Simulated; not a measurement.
# Cl4C4, HSE06: a self-consistent calculation at fixed positions

Program: an electronic-structure code (development build), plane waves with its own PAW datasets. The cell is a known structure type with other elements put in, at an estimated volume. It was generated, and needn't be a real material.

## Input

Lengths are in Å, energies in eV and positions fractional. Keys for the starting density, mixing and convergence are left out.

```yaml
crystal:
  lattice:
    - [-11.659307, 0.0, 0.0]
    - [0.0, -2.794455, 2.199846]
    - [0.0, 2.794455, 2.199846]
  atoms:
    - { symbol: Cl, position: [0.83361, 0.9389, 0.0611] }
    - { symbol: Cl, position: [0.16639, 0.0611, 0.9389] }
    - { symbol: Cl, position: [0.66639, 0.4389, 0.5611] }
    - { symbol: Cl, position: [0.33361, 0.5611, 0.4389] }
    - { symbol: C, position: [0.94816, 0.1849, 0.4403] }
    - { symbol: C, position: [0.05184, 0.4403, 0.1849] }
    - { symbol: C, position: [0.55184, 0.6849, 0.9403] }
    - { symbol: C, position: [0.44816, 0.9403, 0.6849] }
kpoints:
  mp_grid: { grid: [1, 4, 4], shift: [0, 0, 0] }
magnetization:
  spin_polarized: false
scf:
  occupations: { method: fermi_dirac }
hamiltonian:
  pseudopotentials: { kind: paw }
  xc: hse06
total_charge: 1
basis:
  ecutwfc: 420
```

## Result

The hybrid ran on the mesh above. Its free energy and density were then corrected to a 2×5×5 mesh, by adding the change that a PBE run showed between the two meshes.

- Free energy: -5308.6014 eV per cell, -663.5752 eV per atom (its zero depends on the PAW datasets)
- Valence electrons: 43
- k-points at the start of the run: 7
- Spin: not polarised

Electrons near each atom are the smooth valence density's integral over a sphere (radii in Å: Cl 1.28, C 1.06). The spheres may overlap, only waves up to 11 Å⁻¹ are summed, and the values aren't ionic charges.

| Atom | Electrons |
|---|---|
| Cl 1 | 6.07 |
| Cl 2 | 6.07 |
| Cl 3 | 6.07 |
| Cl 4 | 6.07 |
| C 5 | 3.10 |
| C 6 | 3.10 |
| C 7 | 3.10 |
| C 8 | 3.10 |

Long-wave Fourier components of the smooth valence density, as its integral over the cell times exp(-iG·r), in electrons:

| h k l | d, Å | Re | Im |
|---|---|---|---|
| 2 0 0 | 5.830 | -0.92 | 0.00 |
| 1 0 1 | 3.314 | 4.98 | -5.50 |
| 1 0 -1 | 3.314 | 4.98 | 5.50 |
| 1 1 0 | 3.314 | 4.98 | -5.50 |
| 1 -1 0 | 3.314 | 4.98 | 5.50 |
| 2 0 1 | 2.974 | 2.83 | -3.28 |
| 2 0 -1 | 2.974 | -2.83 | -3.28 |
| 2 1 0 | 2.974 | -2.83 | 3.28 |
| 2 -1 0 | 2.974 | 2.83 | 3.28 |
| 4 0 0 | 2.915 | -4.51 | 0.00 |
| 0 1 -1 | 2.795 | 7.95 | 0.00 |
| 1 1 -1 | 2.717 | -9.14 | 0.00 |
| 1 -1 1 | 2.717 | 9.14 | 0.00 |
| 3 0 1 | 2.583 | -11.0 | -2.40 |

This state isn't known to be the ground state.
